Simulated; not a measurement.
# H4Cl4Ir2Li2Ga4, a composed functional: a self-consistent calculation at fixed positions

Program: an electronic-structure code (development build), plane waves with its own PAW datasets. The cell is a stack of two films. It was generated, and needn't be a real material.

## Input

Lengths are in Å, energies in eV and positions fractional. Keys for the starting density, mixing and convergence are left out.

```yaml
crystal:
  lattice:
    - [4.062774, 0.003378, 0.004581]
    - [1.97034, -3.613318, -0.003503]
    - [0.02284, 0.031985, 20.271646]
  atoms:
    - { symbol: H, position: [0.8315, 0.377644, 0.094054] }
    - { symbol: H, position: [0.260114, 0.69904, 0.247633] }
    - { symbol: H, position: [0.524702, 0.106909, 0.381938] }
    - { symbol: H, position: [0.923064, 0.583988, 0.523658] }
    - { symbol: Cl, position: [0.136136, 0.719693, 0.02127] }
    - { symbol: Cl, position: [0.521231, 0.076267, 0.184707] }
    - { symbol: Cl, position: [0.849712, 0.475958, 0.32352] }
    - { symbol: Cl, position: [0.238785, 0.922465, 0.44471] }
    - { symbol: Ir, position: [0.746919, 0.831008, 0.659268] }
    - { symbol: Ir, position: [0.081754, 0.202521, 0.851465] }
    - { symbol: Li, position: [0.306448, 0.594614, 0.738435] }
    - { symbol: Li, position: [0.7718, 0.843948, 0.956737] }
    - { symbol: Ga, position: [0.987183, 0.178157, 0.701951] }
    - { symbol: Ga, position: [0.329839, 0.564512, 0.900722] }
    - { symbol: Ga, position: [0.36202, 0.66256, 0.603857] }
    - { symbol: Ga, position: [0.694708, 0.830895, 0.804956] }
kpoints:
  mp_grid: { grid: [5, 5, 1], shift: [0.5, 0.5, 0.0] }
magnetization:
  spin_polarized: false
scf:
  occupations: { method: fermi_dirac }
  lower_state_search: "off"
hamiltonian:
  pseudopotentials: { kind: paw }
  xc: { exchange: slater, correlation: pbe }
basis:
  ecutwfc: 420
```

## Result

- Free energy: -42392.6121 eV per cell, -2649.5383 eV per atom (its zero depends on the PAW datasets)
- Energy extrapolated to zero smearing: -42392.5221 eV per cell
- Valence electrons: 124
- k-points at the start of the run: 13
- Spin: not polarised

Electrons near each atom are the smooth valence density's integral over a sphere (radii in Å: H 0.66, Cl 1.28, Ir 1.40, Li 1.40, Ga 1.40). The spheres may overlap, only waves up to 11 Å⁻¹ are summed, and the values aren't ionic charges.

| Atom | Electrons |
|---|---|
| H 1 | 0.30 |
| H 2 | 0.26 |
| H 3 | 0.28 |
| H 4 | 0.34 |
| Cl 5 | 6.16 |
| Cl 6 | 5.88 |
| Cl 7 | 5.91 |
| Cl 8 | 5.93 |
| Ir 9 | 16.18 |
| Ir 10 | 16.04 |
| Li 11 | 3.24 |
| Li 12 | 3.57 |
| Ga 13 | 12.42 |
| Ga 14 | 12.22 |
| Ga 15 | 12.08 |
| Ga 16 | 12.22 |

Long-wave Fourier components of the smooth valence density, as its integral over the cell times exp(-iG·r), in electrons:

| h k l | d, Å | Re | Im |
|---|---|---|---|
| 0 0 1 | 20.271 | 3.45 | 53.2 |
| 0 0 2 | 10.136 | -21.2 | 5.20 |
| 0 0 3 | 6.757 | 5.39 | 10.6 |
| 0 0 4 | 5.068 | -25.8 | 8.30 |
| 0 0 5 | 4.054 | -0.17 | -24.6 |
| 0 1 0 | 3.615 | 5.31 | 17.7 |
| 1 0 0 | 3.568 | 6.61 | -3.22 |
| 0 1 -1 | 3.561 | 5.61 | -12.4 |
| 0 1 1 | 3.557 | -13.2 | -1.53 |
| 1 0 1 | 3.517 | 1.30 | 2.07 |
| 1 1 0 | 3.515 | -0.77 | -7.15 |
| 1 0 -1 | 3.512 | 5.46 | -14.4 |
| 1 1 1 | 3.463 | 2.20 | 9.31 |
| 1 1 -1 | 3.463 | -7.76 | 9.13 |

This state isn't known to be the ground state.
